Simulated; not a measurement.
# AlGa4Li2, PBE: a self-consistent calculation at fixed positions

Program: an electronic-structure code (development build), plane waves with its own PAW datasets. The cell is a known structure type with other elements put in, at an estimated volume. It was generated, and needn't be a real material.

## Input

Lengths are in Å, energies in eV and positions fractional. Keys for the starting density, mixing and convergence are left out.

```yaml
crystal:
  lattice:
    - [-3.223575, 3.223575, 2.633803]
    - [3.223575, -3.223575, 2.633803]
    - [3.223575, 3.223575, -2.633803]
  atoms:
    - { symbol: Al, position: [0.0, 0.0, 0.0] }
    - { symbol: Ga, position: [0.303, 0.303, 0.606] }
    - { symbol: Ga, position: [0.303, 0.697, 0.0] }
    - { symbol: Ga, position: [0.697, 0.697, 0.394] }
    - { symbol: Ga, position: [0.697, 0.303, 0.0] }
    - { symbol: Li, position: [0.75, 0.25, 0.5] }
    - { symbol: Li, position: [0.25, 0.75, 0.5] }
kpoints:
  mp_grid: { grid: [5, 5, 4], shift: [0.0, 0.0, 0.0] }
magnetization:
  spin_polarized: false
scf:
  occupations: { method: methfessel_paxton, width: 0.1414 }
  lower_state_search: "off"
hamiltonian:
  pseudopotentials: { kind: paw }
  xc: pbe
basis:
  ecutwfc: 420
```

## Result

- Free energy: -16079.8887 eV per cell, -2297.1270 eV per atom (its zero depends on the PAW datasets)
- Energy extrapolated to zero smearing: -16079.8891 eV per cell
- Valence electrons: 61
- k-points at the start of the run: 33
- Spin: not polarised

Electrons near each atom are the smooth valence density's integral over a sphere (radii in Å: Al 1.40, Ga 1.40, Li 1.40). The spheres may overlap, only waves up to 11 Å⁻¹ are summed, and the values aren't ionic charges.

| Atom | Electrons |
|---|---|
| Al 1 | 1.95 |
| Ga 2 | 12.16 |
| Ga 3 | 12.16 |
| Ga 4 | 12.16 |
| Ga 5 | 12.16 |
| Li 6 | 3.00 |
| Li 7 | 3.00 |

Long-wave Fourier components of the smooth valence density, as its integral over the cell times exp(-iG·r), in electrons:

| h k l | d, Å | Re | Im |
|---|---|---|---|
| 0 0 1 | 4.559 | 1.45 | 0.00 |
| 1 -1 0 | 4.559 | 1.46 | 0.00 |
| 0 1 0 | 4.079 | -12.5 | 0.00 |
| 0 1 -1 | 4.079 | -12.5 | 0.00 |
| 1 0 0 | 4.079 | -12.5 | 0.00 |
| 1 0 -1 | 4.079 | -12.5 | 0.00 |
| 1 -1 1 | 3.224 | -25.2 | 0.00 |
| 1 -1 -1 | 3.224 | -25.2 | 0.00 |
| 1 1 -1 | 2.634 | 30.5 | 0.00 |
| 0 1 1 | 2.529 | 8.57 | 0.00 |
| 0 1 -2 | 2.529 | 8.55 | 0.00 |
| 1 0 1 | 2.529 | 8.57 | 0.00 |
| 1 0 -2 | 2.529 | 8.55 | 0.00 |
| 1 -2 0 | 2.529 | 8.56 | 0.00 |

This state isn't known to be the ground state.
